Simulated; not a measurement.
# O6Ge2Cu2, r2SCAN: a self-consistent calculation at fixed positions

Program: an electronic-structure code (development build), plane waves with its own PAW datasets. The cell is strained, with displaced atoms. It was generated, and needn't be a real material.

## Input

Lengths are in Å, energies in eV and positions fractional. Keys for the starting density, mixing and convergence are left out.

```yaml
crystal:
  lattice:
    - [4.854789, -0.078423, -0.014449]
    - [-0.138097, 8.461439, -0.004482]
    - [-0.008835, -0.001556, 2.956452]
  atoms:
    - { symbol: O, position: [0.872233, 0.249434, 0.988136] }
    - { symbol: O, position: [0.123763, 0.744554, 0.970688] }
    - { symbol: O, position: [0.288613, 0.103434, 0.566201] }
    - { symbol: O, position: [0.707068, 0.919331, 0.57114] }
    - { symbol: O, position: [0.255591, 0.40958, 0.485423] }
    - { symbol: O, position: [0.695953, 0.586683, 0.468236] }
    - { symbol: Ge, position: [0.077765, 0.254015, 0.538543] }
    - { symbol: Ge, position: [0.940047, 0.742233, 0.48463] }
    - { symbol: Cu, position: [0.516243, 0.994508, 0.035574] }
    - { symbol: Cu, position: [0.478078, 0.497282, 0.00199] }
kpoints:
  mp_grid: { grid: [4, 2, 6], shift: [0.0, 0.0, 0.0] }
magnetization:
  spin_polarized: false
scf:
  occupations: { method: fermi_dirac }
  lower_state_search: "off"
hamiltonian:
  pseudopotentials: { kind: paw }
  xc: r2scan
basis:
  ecutwfc: 500
```

## Result

- Free energy: -25275.1747 eV per cell, -2527.5175 eV per atom (its zero depends on the PAW datasets)
- Energy extrapolated to zero smearing: -25275.1038 eV per cell
- Valence electrons: 102
- k-points at the start of the run: 28
- Spin: not polarised

Electrons near each atom are the smooth valence density's integral over a sphere (radii in Å: O 0.95, Ge 1.40, Cu 1.40). The spheres may overlap, only waves up to 11 Å⁻¹ are summed, and the values aren't ionic charges.

| Atom | Electrons |
|---|---|
| O 1 | 5.85 |
| O 2 | 5.88 |
| O 3 | 5.83 |
| O 4 | 5.73 |
| O 5 | 5.99 |
| O 6 | 5.79 |
| Ge 7 | 16.05 |
| Ge 8 | 14.76 |
| Cu 9 | 18.94 |
| Cu 10 | 18.91 |

Long-wave Fourier components of the smooth valence density, as the integral over the cell of the density times exp(-iG·r), in electrons:

| h k l | d, Å | Re | Im |
|---|---|---|---|
| 0 1 0 | 8.458 | -1.29 | -0.60 |
| 1 0 0 | 4.853 | -9.55 | -1.99 |
| 1 -1 0 | 4.269 | 11.4 | 4.98 |
| 0 2 0 | 4.229 | 8.89 | 0.24 |
| 1 1 0 | 4.151 | -14.2 | 3.97 |
| 1 -2 0 | 3.241 | -55.9 | 2.55 |
| 1 2 0 | 3.138 | -54.4 | 0.59 |
| 0 0 1 | 2.956 | 1.87 | 1.64 |
| 0 3 0 | 2.819 | 1.82 | 1.11 |
| 0 1 -1 | 2.792 | -2.21 | -0.51 |
| 0 1 1 | 2.790 | 3.96 | 1.75 |
| 1 0 -1 | 2.531 | -34.8 | -3.58 |
| 1 0 1 | 2.518 | -30.4 | 5.13 |
| 1 -3 0 | 2.473 | 15.5 | 6.72 |

This state isn't known to be the ground state.
